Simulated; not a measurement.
# Ga2Bi6, ωPBEh: a self-consistent calculation at fixed positions

Program: an electronic-structure code (development build), plane waves with its own PAW datasets. The cell is a known structure type with other elements put in, then strained and with its atoms displaced. It was generated, and needn't be a real material.

## Input

Lengths are in Å, energies in eV and positions fractional. Keys for the starting density, mixing and convergence are left out.

```yaml
crystal:
  lattice:
    - [5.637513, -0.001768, 0.007422]
    - [-2.820288, 4.86988, -0.007985]
    - [0.013121, -0.008725, 9.965943]
  atoms:
    - { symbol: Ga, position: [0.345483, 0.668076, 0.248798] }
    - { symbol: Ga, position: [0.635736, 0.314573, 0.740481] }
    - { symbol: Bi, position: [0.987099, 0.985458, 0.246011] }
    - { symbol: Bi, position: [0.005919, 0.995782, 0.750701] }
    - { symbol: Bi, position: [0.318718, 0.663886, 0.586619] }
    - { symbol: Bi, position: [0.667208, 0.333054, 0.081204] }
    - { symbol: Bi, position: [0.328366, 0.651813, 0.910473] }
    - { symbol: Bi, position: [0.676828, 0.337013, 0.417821] }
kpoints:
  mp_grid: { grid: [2, 2, 1], shift: [0, 0, 0] }
magnetization:
  spin_polarized: false
scf:
  occupations: { method: fermi_dirac }
hamiltonian:
  pseudopotentials: { kind: paw }
  xc: wpbeh
basis:
  ecutwfc: 420
```

## Result

The hybrid ran on the mesh above. Its free energy and density were then corrected to a 4×4×2 mesh, by adding the change that a PBE run showed between the two meshes.

- Free energy: -81892.0474 eV per cell, -10236.5059 eV per atom (its zero depends on the PAW datasets)
- Valence electrons: 116
- k-points at the start of the run: 4
- Spin: not polarised

Electrons near each atom are the smooth valence density's integral over a sphere (radii in Å: Ga 1.40, Bi 1.40). The spheres may overlap, only waves up to 11 Å⁻¹ are summed, and the values aren't ionic charges.

| Atom | Electrons |
|---|---|
| Ga 1 | 11.61 |
| Ga 2 | 11.63 |
| Bi 3 | 12.67 |
| Bi 4 | 12.68 |
| Bi 5 | 12.66 |
| Bi 6 | 12.65 |
| Bi 7 | 12.66 |
| Bi 8 | 12.66 |

Long-wave Fourier components of the smooth valence density, as its integral over the cell times exp(-iG·r), in electrons:

| h k l | d, Å | Re | Im |
|---|---|---|---|
| 0 0 1 | 9.966 | -0.33 | 0.95 |
| 0 0 2 | 4.983 | -22.8 | -1.70 |
| 1 -1 0 | 4.880 | -10.1 | -0.74 |
| 1 0 0 | 4.878 | -11.5 | -0.58 |
| 0 1 0 | 4.869 | -11.0 | 0.25 |
| 1 -1 1 | 4.388 | 2.97 | 0.86 |
| 1 0 1 | 4.383 | 3.58 | -1.45 |
| 1 0 -1 | 4.379 | -4.11 | 0.60 |
| 0 1 -1 | 4.378 | -1.08 | -0.21 |
| 1 -1 -1 | 4.378 | 0.91 | 1.10 |
| 0 1 1 | 4.372 | 1.46 | 0.36 |
| 1 -1 2 | 3.492 | -20.3 | 0.41 |
| 1 0 2 | 3.488 | -13.8 | 1.73 |
| 0 1 -2 | 3.486 | -17.9 | -1.31 |

This state isn't known to be the ground state.
